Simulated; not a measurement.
# Ca4Ga4Pt4, PBE: a self-consistent calculation at fixed positions

Program: an electronic-structure code (development build), plane waves with its own PAW datasets. The cell is a slab in vacuum. It was generated, and needn't be a real material.

## Input

Lengths are in Å, energies in eV and positions fractional. Keys for the starting density, mixing and convergence are left out.

```yaml
crystal:
  lattice:
    - [7.470216, 0.0, 0.0]
    - [-0.101946, -8.24895, 0.0]
    - [0.0, 0.0, 15.247146]
  atoms:
    - { symbol: Ca, position: [0.705803, 0.204548, 0.180409] }
    - { symbol: Ca, position: [0.183332, 0.708324, 0.176311] }
    - { symbol: Ca, position: [0.816511, 0.535911, 0.066727] }
    - { symbol: Ca, position: [0.310471, 0.076386, 0.054758] }
    - { symbol: Ga, position: [0.069715, 0.076509, 0.22376] }
    - { symbol: Ga, position: [0.596216, 0.846286, 0.142284] }
    - { symbol: Ga, position: [0.43459, 0.452547, 0.108667] }
    - { symbol: Ga, position: [0.93418, 0.192596, 0.020312] }
    - { symbol: Pt, position: [0.400489, 0.699152, 0.015389] }
    - { symbol: Pt, position: [0.91564, 0.916851, 0.089704] }
    - { symbol: Pt, position: [0.10958, 0.354978, 0.129246] }
    - { symbol: Pt, position: [0.602043, 0.550229, 0.231529] }
kpoints:
  mp_grid: { grid: [3, 3, 1], shift: [0.0, 0.0, 0.0] }
magnetization:
  spin_polarized: false
scf:
  occupations: { method: fermi_dirac }
  lower_state_search: "off"
hamiltonian:
  pseudopotentials: { kind: paw }
  xc: pbe
basis:
  ecutwfc: 420
```

## Result

- Free energy: -72492.8879 eV per cell, -6041.0740 eV per atom (its zero depends on the PAW datasets)
- Energy extrapolated to zero smearing: -72492.7613 eV per cell
- Valence electrons: 164
- k-points at the start of the run: 5
- Spin: not polarised

Electrons near each atom are the smooth valence density's integral over a sphere (radii in Å: Ca 1.40, Ga 1.40, Pt 1.40). The spheres may overlap, only waves up to 11 Å⁻¹ are summed, and the values aren't ionic charges.

| Atom | Electrons |
|---|---|
| Ca 1 | 8.45 |
| Ca 2 | 8.44 |
| Ca 3 | 8.48 |
| Ca 4 | 8.40 |
| Ga 5 | 11.79 |
| Ga 6 | 11.90 |
| Ga 7 | 12.24 |
| Ga 8 | 12.01 |
| Pt 9 | 16.85 |
| Pt 10 | 16.95 |
| Pt 11 | 17.00 |
| Pt 12 | 16.88 |

Long-wave Fourier components of the smooth valence density, as the integral over the cell of the density times exp(-iG·r), in electrons:

| h k l | d, Å | Re | Im |
|---|---|---|---|
| 0 0 1 | 15.247 | 106 | -98.3 |
| 0 1 0 | 8.249 | -7.23 | 3.63 |
| 0 0 2 | 7.624 | 8.29 | -95.5 |
| 1 0 0 | 7.470 | 2.84 | 0.16 |
| 0 1 1 | 7.255 | -1.55 | 11.1 |
| 0 1 -1 | 7.255 | -0.47 | -3.50 |
| 1 0 1 | 6.708 | 9.04 | -5.49 |
| 1 0 -1 | 6.708 | 0.15 | -3.12 |
| 0 1 2 | 5.599 | 6.03 | 7.33 |
| 0 1 -2 | 5.599 | 7.10 | 1.30 |
| 1 -1 0 | 5.571 | 31.7 | 33.3 |
| 1 1 0 | 5.503 | 29.1 | -27.9 |
| 1 0 2 | 5.335 | 4.26 | -15.0 |
| 1 0 -2 | 5.335 | 4.49 | -2.01 |

This state isn't known to be the ground state.
